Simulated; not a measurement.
# ReF6Be2, a composed functional: a self-consistent calculation at fixed positions

Program: an electronic-structure code (development build), plane waves with its own PAW datasets. The cell is a known structure type with other elements put in, at an estimated volume. It was generated, and needn't be a real material.

## Input

Lengths are in Å, energies in eV and positions fractional. Keys for the starting density, mixing and convergence are left out.

```yaml
crystal:
  lattice:
    - [2.450796, 4.244901, 0.0]
    - [-2.450796, 4.244901, 0.0]
    - [0.0, 0.0, 3.8588]
  atoms:
    - { symbol: Re, position: [0.0, 0.0, 0.0] }
    - { symbol: F, position: [0.3151, 0.8425, 0.2231] }
    - { symbol: F, position: [0.8424, 0.3151, 0.2231] }
    - { symbol: F, position: [0.8425, 0.8424, 0.2231] }
    - { symbol: F, position: [0.1576, 0.1575, 0.7769] }
    - { symbol: F, position: [0.1575, 0.6849, 0.7769] }
    - { symbol: F, position: [0.6849, 0.1576, 0.7769] }
    - { symbol: Be, position: [0.3333, 0.3334, 0.2971] }
    - { symbol: Be, position: [0.6667, 0.6666, 0.7029] }
kpoints:
  mp_grid: { grid: [4, 4, 5], shift: [0.0, 0.0, 0.0] }
magnetization:
  spin_polarized: false
scf:
  occupations: { method: gaussian, width: 0.016 }
  lower_state_search: "off"
hamiltonian:
  pseudopotentials: { kind: paw }
  xc: { exchange: { rpbe: 0.44, rpw86: 0.56 }, correlation: pbe }
basis:
  ecutwfc: 420
```

## Result

- Free energy: -15954.5397 eV per cell, -1772.7266 eV per atom (its zero depends on the PAW datasets)
- Energy extrapolated to zero smearing: -15954.5393 eV per cell
- Valence electrons: 61
- k-points at the start of the run: 27
- Spin: not polarised

Electrons near each atom are the smooth valence density's integral over a sphere (radii in Å: Re 1.40, F 0.96, Be 1.31). The spheres may overlap, only waves up to 11 Å⁻¹ are summed, and the values aren't ionic charges.

| Atom | Electrons |
|---|---|
| Re 1 | 21.50 |
| F 2 | 7.14 |
| F 3 | 7.14 |
| F 4 | 7.14 |
| F 5 | 7.14 |
| F 6 | 7.14 |
| F 7 | 7.14 |
| Be 8 | 1.38 |
| Be 9 | 1.38 |

Long-wave Fourier components of the smooth valence density, as its integral over the cell times exp(-iG·r), in electrons:

| h k l | d, Å | Re | Im |
|---|---|---|---|
| 0 1 0 | 4.245 | 18.2 | 0.00 |
| 1 0 0 | 4.245 | 18.2 | 0.00 |
| 1 1 0 | 4.245 | 18.2 | 0.00 |
| 0 0 1 | 3.859 | 15.6 | 0.00 |
| 0 1 1 | 2.855 | 16.2 | 0.00 |
| 0 1 -1 | 2.855 | 1.92 | 0.00 |
| 1 0 1 | 2.855 | 16.2 | 0.00 |
| 1 0 -1 | 2.855 | 1.92 | 0.00 |
| 1 1 1 | 2.855 | 1.92 | 0.00 |
| 1 1 -1 | 2.855 | 16.2 | 0.00 |
| 1 -1 0 | 2.451 | -2.35 | -0.01 |
| 1 2 0 | 2.451 | -2.35 | -0.01 |
| 2 1 0 | 2.451 | -2.35 | 0.01 |
| 0 2 0 | 2.123 | -7.31 | 0.00 |

This state isn't known to be the ground state.
